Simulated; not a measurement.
# Sb4CuS7, r2SCAN: a self-consistent calculation at fixed positions

Program: an electronic-structure code (development build), plane waves with its own PAW datasets. The cell is a known structure type with other elements put in, at an estimated volume. It was generated, and needn't be a real material.

## Input

Lengths are in Å, energies in eV and positions fractional. Keys for the starting density, mixing and convergence are left out.

```yaml
crystal:
  lattice:
    - [0.0, 3.91897627, 0.0]
    - [6.30211063, -1.95948814, 0.0]
    - [2.89958974, 0.0, -11.30955265]
  atoms:
    - { symbol: Sb, position: [0.12117, 0.24234, 0.07517] }
    - { symbol: Sb, position: [0.87883, 0.75766, 0.92483] }
    - { symbol: Sb, position: [0.32044, 0.64088, 0.33851] }
    - { symbol: Sb, position: [0.67956, 0.35912, 0.66149] }
    - { symbol: Cu, position: [0.0, 0.0, 0.5] }
    - { symbol: S, position: [0.9703, 0.9406, 0.3067] }
    - { symbol: S, position: [0.0297, 0.0594, 0.6933] }
    - { symbol: S, position: [0.2552, 0.5104, 0.8564] }
    - { symbol: S, position: [0.7448, 0.4896, 0.1436] }
    - { symbol: S, position: [0.3536, 0.7072, 0.5475] }
    - { symbol: S, position: [0.6464, 0.2928, 0.4525] }
    - { symbol: S, position: [0.5, 0.0, 0.0] }
kpoints:
  mp_grid: { grid: [5, 3, 2], shift: [0.0, 0.5, 0.5] }
magnetization:
  spin_polarized: false
scf:
  occupations: { method: fermi_dirac, width: 0.0225 }
  lower_state_search: "off"
hamiltonian:
  pseudopotentials: { kind: paw }
  xc: r2scan
basis:
  ecutwfc: 500
```

## Result

- Free energy: -38971.1465 eV per cell, -3247.5955 eV per atom (its zero depends on the PAW datasets)
- Energy extrapolated to zero smearing: -38971.1443 eV per cell
- Valence electrons: 121
- k-points at the start of the run: 15
- Spin: not polarised

Electrons near each atom are the smooth valence density's integral over a sphere (radii in Å: Sb 1.40, Cu 1.40, S 1.32). The spheres may overlap, only waves up to 11 Å⁻¹ are summed, and the values aren't ionic charges.

| Atom | Electrons |
|---|---|
| Sb 1 | 12.83 |
| Sb 2 | 12.83 |
| Sb 3 | 12.81 |
| Sb 4 | 12.81 |
| Cu 5 | 18.33 |
| S 6 | 5.27 |
| S 7 | 5.27 |
| S 8 | 5.23 |
| S 9 | 5.23 |
| S 10 | 5.23 |
| S 11 | 5.23 |
| S 12 | 5.27 |

Long-wave Fourier components of the smooth valence density, as its integral over the cell times exp(-iG·r), in electrons:

| h k l | d, Å | Re | Im |
|---|---|---|---|
| 0 0 1 | 11.310 | -10.3 | 0.00 |
| 0 1 0 | 6.105 | 4.37 | 0.00 |
| 0 1 1 | 6.035 | -4.61 | 0.00 |
| 0 0 2 | 5.655 | 24.2 | 0.00 |
| 0 1 -1 | 4.888 | -14.5 | 0.00 |
| 0 1 2 | 4.783 | -10.4 | 0.00 |
| 0 0 3 | 3.770 | 6.57 | 0.00 |
| 1 0 0 | 3.732 | 20.7 | 0.00 |
| 1 -1 0 | 3.732 | 20.7 | 0.00 |
| 0 1 -2 | 3.714 | 49.6 | 0.00 |
| 0 1 3 | 3.637 | -36.7 | 0.00 |
| 1 -1 -1 | 3.626 | -13.7 | 0.00 |
| 1 0 1 | 3.626 | -13.7 | 0.00 |
| 1 0 -1 | 3.466 | 13.1 | 0.00 |

This state isn't known to be the ground state.
